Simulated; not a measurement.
# C2OH4, a composed functional: a self-consistent calculation at fixed positions

Program: an electronic-structure code (development build), plane waves with its own PAW datasets. The system is an isolated atom, molecule or cluster in a periodic box.

## Input

Lengths are in Å, energies in eV and positions fractional. Keys for the starting density, mixing and convergence are left out.

```yaml
crystal:
  lattice:
    - [10.619025, 0.0, 0.0]
    - [0.0, 11.121024, 0.0]
    - [0.0, 0.0, 10.288302]
  atoms:
    - { symbol: C, position: [0.450756834, 0.54935094, 0.457310721] }
    - { symbol: C, position: [0.549868466, 0.540181002, 0.537488934] }
    - { symbol: O, position: [0.571274741, 0.42712796, 0.601219437] }
    - { symbol: H, position: [0.386360806, 0.478152025, 0.441998905] }
    - { symbol: H, position: [0.435811866, 0.631079401, 0.398780563] }
    - { symbol: H, position: [0.613639194, 0.612113583, 0.55131908] }
    - { symbol: H, position: [0.570667594, 0.368920599, 0.535094218] }
kpoints:
  mp_grid: { grid: [1, 1, 1], shift: [0.0, 0.0, 0.0] }
magnetization:
  spin_polarized: false
scf:
  occupations: { method: gaussian, width: 0.0291 }
  lower_state_search: "off"
hamiltonian:
  pseudopotentials: { kind: paw }
  xc: { exchange: r2scan, correlation: pbesol }
basis:
  ecutwfc: 500
```

## Result

- Free energy: -1138.3033 eV per cell, -162.6148 eV per atom (its zero depends on the PAW datasets)
- Energy extrapolated to zero smearing: -1138.3033 eV per cell
- Valence electrons: 18
- k-points at the start of the run: 1
- Spin: not polarised

Electrons near each atom are the smooth valence density's integral over a sphere (radii in Å: C 1.06, O 0.95, H 0.66). The spheres may overlap, only waves up to 11 Å⁻¹ are summed, and the values aren't ionic charges.

| Atom | Electrons |
|---|---|
| C 1 | 4.62 |
| C 2 | 4.70 |
| O 3 | 6.00 |
| H 4 | 0.91 |
| H 5 | 0.86 |
| H 6 | 0.92 |
| H 7 | 1.13 |

Long-wave Fourier components of the smooth valence density, as its integral over the cell times exp(-iG·r), in electrons:

| h k l | d, Å | Re | Im |
|---|---|---|---|
| 0 1 0 | 11.121 | -15.7 | 0.03 |
| 1 0 0 | 10.619 | -15.8 | 2.57 |
| 0 0 1 | 10.288 | -15.5 | 3.09 |
| 1 1 0 | 7.680 | 15.1 | -2.21 |
| 1 -1 0 | 7.680 | 12.5 | -2.10 |
| 0 1 1 | 7.552 | 15.6 | -3.04 |
| 0 1 -1 | 7.552 | 11.6 | 2.36 |
| 1 0 1 | 7.389 | 10.9 | -4.73 |
| 1 0 -1 | 7.389 | 16.3 | 0.64 |
| 1 1 1 | 6.154 | -12.3 | 4.73 |
| 1 1 -1 | 6.154 | -13.5 | -0.70 |
| 1 -1 1 | 6.154 | -6.83 | 3.36 |
| 1 -1 -1 | 6.154 | -15.0 | -0.61 |
| 0 2 0 | 5.561 | 10.1 | 0.11 |

This state isn't known to be the ground state.
